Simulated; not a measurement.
# OsMgSr2O6, PBE +U: a self-consistent calculation at fixed positions

Program: an electronic-structure code (development build), plane waves with its own PAW datasets. The cell is a known structure type with other elements put in, at an estimated volume. It was generated, and needn't be a real material.

## Input

Lengths are in Å, energies in eV and positions fractional. Keys for the starting density, mixing and convergence are left out.

```yaml
crystal:
  lattice:
    - [0.0, 4.01537539, 4.01537539]
    - [4.01537539, 0.0, 4.01537539]
    - [4.01537539, 4.01537539, 0.0]
  atoms:
    - { symbol: Os, position: [0.0, 0.0, 0.0], spin: 2.0 }
    - { symbol: Mg, position: [0.5, 0.5, 0.5] }
    - { symbol: Sr, position: [0.25, 0.25, 0.25] }
    - { symbol: Sr, position: [0.75, 0.75, 0.75] }
    - { symbol: O, position: [0.761494854, 0.238505146, 0.238505146] }
    - { symbol: O, position: [0.238505146, 0.761494854, 0.761494854] }
    - { symbol: O, position: [0.238505146, 0.761494854, 0.238505146] }
    - { symbol: O, position: [0.761494854, 0.238505146, 0.761494854] }
    - { symbol: O, position: [0.238505146, 0.238505146, 0.761494854] }
    - { symbol: O, position: [0.761494854, 0.761494854, 0.238505146] }
kpoints:
  mp_grid: { grid: [4, 4, 4], shift: [0.0, 0.0, 0.0] }
magnetization:
  spin_polarized: true
scf:
  occupations: { method: fermi_dirac, width: 0.048 }
hamiltonian:
  pseudopotentials: { kind: paw }
  xc: pbe
  hubbard:
    projectors: all-electron-ortho-atomic
    sites: [{ species: Os, l: d, u_eff: 1.26 }]
basis:
  ecutwfc: 420
```

## Result

- Free energy: -23807.4048 eV per cell, -2380.7405 eV per atom (its zero depends on the PAW datasets)
- Energy extrapolated to zero smearing: -23807.3915 eV per cell
- Valence electrons: 82
- k-points at the start of the run: 8
- Spin: collinear
- Total spin moment of the cell: about 2.0 μB

Electrons near each atom are the smooth valence density's integral over a sphere (radii in Å: Os 1.40, Mg 1.40, Sr 1.40, O 0.95). The spheres may overlap, only waves up to 11 Å⁻¹ are summed, and the values aren't ionic charges. The spin moments are the program's own, from other spheres that don't overlap.

| Atom | Electrons | Spin moment, μB |
|---|---|---|
| Os 1 | 15.88 | 0.88 |
| Mg 2 | 9.54 | 0.00 |
| Sr 3 | 7.99 | 0.01 |
| Sr 4 | 7.99 | 0.01 |
| O 5 | 5.72 | 0.07 |
| O 6 | 5.72 | 0.07 |
| O 7 | 5.72 | 0.07 |
| O 8 | 5.72 | 0.07 |
| O 9 | 5.72 | 0.07 |
| O 10 | 5.72 | 0.07 |

Eigenvalues of the Hubbard occupation matrices (spin up; spin down):

- Os 1 5d: 0.48 0.48 0.85 0.85 0.85; 0.43 0.43 0.43 0.45 0.45

Long-wave Fourier components of the smooth valence density, as its integral over the cell times exp(-iG·r), in electrons:

| h k l | d, Å | Re | Im |
|---|---|---|---|
| 0 0 1 | 4.637 | 6.07 | 0.00 |
| 0 1 0 | 4.637 | 6.07 | 0.00 |
| 1 0 0 | 4.637 | 6.07 | 0.00 |
| 1 1 1 | 4.637 | 6.07 | 0.00 |
| 0 1 1 | 4.015 | 17.2 | 0.00 |
| 1 0 1 | 4.015 | 17.2 | 0.00 |
| 1 1 0 | 4.015 | 17.2 | 0.00 |
| 0 1 -1 | 2.839 | 15.3 | 0.00 |
| 1 0 -1 | 2.839 | 15.3 | 0.00 |
| 1 1 2 | 2.839 | 15.3 | 0.00 |
| 1 2 1 | 2.839 | 15.3 | 0.00 |
| 1 -1 0 | 2.839 | 15.3 | 0.00 |
| 2 1 1 | 2.839 | 15.3 | 0.00 |
| 0 1 2 | 2.421 | -0.07 | 0.00 |

This state isn't known to be the ground state.
